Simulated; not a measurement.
# Tb2Cd4, PBE: a self-consistent calculation at fixed positions

Program: an electronic-structure code (development build), plane waves with its own PAW datasets. The cell matches entry 1524773 of the Crystallography Open Database, at 0.965 times its volume per atom.

## Input

Lengths are in Å, energies in eV and positions fractional. Keys for the starting density, mixing and convergence are left out.

```yaml
crystal:
  lattice:
    - [9.6948413, 0.0, 0.0]
    - [-2.42371033, 4.19798487, 0.0]
    - [0.0, 0.0, 3.40950076]
  atoms:
    - { symbol: Tb, position: [0.0, 0.0, 0.0], spin: 6.0 }
    - { symbol: Tb, position: [0.5, 0.0, 0.0], spin: 6.0 }
    - { symbol: Cd, position: [0.16665, 0.6667, 0.5], spin: 0.0 }
    - { symbol: Cd, position: [0.66665, 0.6667, 0.5], spin: 0.0 }
    - { symbol: Cd, position: [0.3333, 0.3333, 0.5], spin: 0.0 }
    - { symbol: Cd, position: [0.8333, 0.3333, 0.5], spin: 0.0 }
kpoints:
  mp_grid: { grid: [2, 4, 5], shift: [0.0, 0.0, 0.0] }
magnetization:
  spin_polarized: true
scf:
  occupations: { method: cold, width: 0.0114 }
hamiltonian:
  pseudopotentials: { kind: paw }
  xc: pbe
basis:
  ecutwfc: 420
```

## Result

- Free energy: -52906.9888 eV per cell, -8817.8315 eV per atom (its zero depends on the PAW datasets)
- Energy extrapolated to zero smearing: -52906.9887 eV per cell
- Valence electrons: 118
- k-points at the start of the run: 22 (the crystal's symmetry wasn't imposed)
- Spin: collinear
- Total spin moment of the cell: about 12.8 μB

Electrons near each atom are the smooth valence density's integral over a sphere (radii in Å: Tb 1.40, Cd 1.40). The spheres may overlap, only waves up to 11 Å⁻¹ are summed, and the values aren't ionic charges. The spin moments are the program's own, from other spheres that don't overlap.

| Atom | Electrons | Spin moment, μB |
|---|---|---|
| Tb 1 | 16.75 | 5.98 |
| Tb 2 | 16.75 | 5.98 |
| Cd 3 | 18.90 | 0.03 |
| Cd 4 | 18.90 | 0.03 |
| Cd 5 | 18.90 | 0.03 |
| Cd 6 | 18.90 | 0.03 |

Long-wave Fourier components of the smooth valence density, as its integral over the cell times exp(-iG·r), in electrons:

| h k l | d, Å | Re | Im |
|---|---|---|---|
| 2 -1 0 | 4.198 | -3.79 | -0.01 |
| 2 0 0 | 4.198 | -3.79 | -0.01 |
| 0 1 0 | 4.198 | -3.78 | 0.00 |
| 0 0 1 | 3.409 | -33.2 | 0.00 |
| 2 -1 1 | 2.647 | 45.2 | 0.01 |
| 2 -1 -1 | 2.647 | 45.2 | 0.01 |
| 2 0 1 | 2.647 | 45.2 | 0.01 |
| 2 0 -1 | 2.647 | 45.2 | 0.01 |
| 0 1 1 | 2.647 | 45.2 | 0.00 |
| 0 1 -1 | 2.647 | 45.2 | 0.00 |
| 4 -1 0 | 2.424 | 64.2 | 0.03 |
| 2 -2 0 | 2.424 | 64.2 | 0.01 |
| 2 1 0 | 2.424 | 64.2 | 0.01 |
| 4 -2 0 | 2.099 | -3.06 | -0.01 |

This state isn't known to be the ground state. An open f shell has many self-consistent states, and a run often ends in a higher one.
